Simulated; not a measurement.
# Sm2Se6Zr2, r2SCAN: a self-consistent calculation at fixed positions

Program: an electronic-structure code (development build), plane waves with its own PAW datasets. The cell is a known structure type with other elements put in, at an estimated volume. It was generated, and needn't be a real material.

## Input

Lengths are in Å, energies in eV and positions fractional. Keys for the starting density, mixing and convergence are left out.

```yaml
crystal:
  lattice:
    - [3.970742, 0.0, 0.0]
    - [1.985371, -6.508104, 0.0]
    - [0.0, 0.0, -9.84201]
  atoms:
    - { symbol: Sm, position: [0.7494, 0.5012, 0.75] }
    - { symbol: Sm, position: [0.2506, 0.4988, 0.25] }
    - { symbol: Se, position: [0.35482, 0.29036, 0.93481] }
    - { symbol: Se, position: [0.64518, 0.70964, 0.43481] }
    - { symbol: Se, position: [0.64518, 0.70964, 0.06519] }
    - { symbol: Se, position: [0.35482, 0.29036, 0.56519] }
    - { symbol: Se, position: [0.09061, 0.81878, 0.75] }
    - { symbol: Se, position: [0.90939, 0.18122, 0.25] }
    - { symbol: Zr, position: [0.0, 0.0, 0.0] }
    - { symbol: Zr, position: [0.0, 0.0, 0.5] }
kpoints:
  mp_grid: { grid: [5, 3, 2], shift: [0.0, 0.0, 0.5] }
magnetization:
  spin_polarized: false
scf:
  occupations: { method: fermi_dirac, width: 0.0841 }
  lower_state_search: standard
hamiltonian:
  pseudopotentials: { kind: paw }
  xc: r2scan
basis:
  ecutwfc: 500
```

## Result

- Free energy: -57783.6671 eV per cell, -5778.3667 eV per atom (its zero depends on the PAW datasets)
- Energy extrapolated to zero smearing: -57783.5423 eV per cell
- Valence electrons: 152
- k-points at the start of the run: 15 (the crystal's symmetry wasn't imposed)
- Spin: not polarised

Electrons near each atom are the smooth valence density's integral over a sphere (radii in Å: Sm 1.40, Se 1.40, Zr 1.40). The spheres may overlap, only waves up to 11 Å⁻¹ are summed, and the values aren't ionic charges.

| Atom | Electrons |
|---|---|
| Sm 1 | 13.64 |
| Sm 2 | 13.64 |
| Se 3 | 15.13 |
| Se 4 | 15.13 |
| Se 5 | 15.13 |
| Se 6 | 15.13 |
| Se 7 | 15.22 |
| Se 8 | 15.22 |
| Zr 9 | 9.74 |
| Zr 10 | 9.74 |

Long-wave Fourier components of the smooth valence density, as its integral over the cell times exp(-iG·r), in electrons:

| h k l | d, Å | Re | Im |
|---|---|---|---|
| 0 1 0 | 6.508 | -9.71 | 0.00 |
| 0 1 1 | 5.429 | -4.07 | 0.00 |
| 0 1 -1 | 5.429 | 4.07 | 0.00 |
| 0 0 2 | 4.921 | 3.01 | 0.00 |
| 0 1 2 | 3.925 | 17.1 | 0.00 |
| 0 1 -2 | 3.925 | 17.1 | 0.00 |
| 1 0 0 | 3.798 | 4.87 | 0.00 |
| 1 1 0 | 3.798 | 4.87 | 0.00 |
| 1 0 1 | 3.543 | 8.27 | 0.00 |
| 1 0 -1 | 3.543 | -8.27 | 0.00 |
| 1 1 1 | 3.543 | -8.26 | 0.00 |
| 1 1 -1 | 3.543 | 8.26 | 0.00 |
| 0 2 0 | 3.254 | -23.9 | 0.00 |
| 0 2 1 | 3.090 | -25.2 | 0.00 |

This state isn't known to be the ground state.
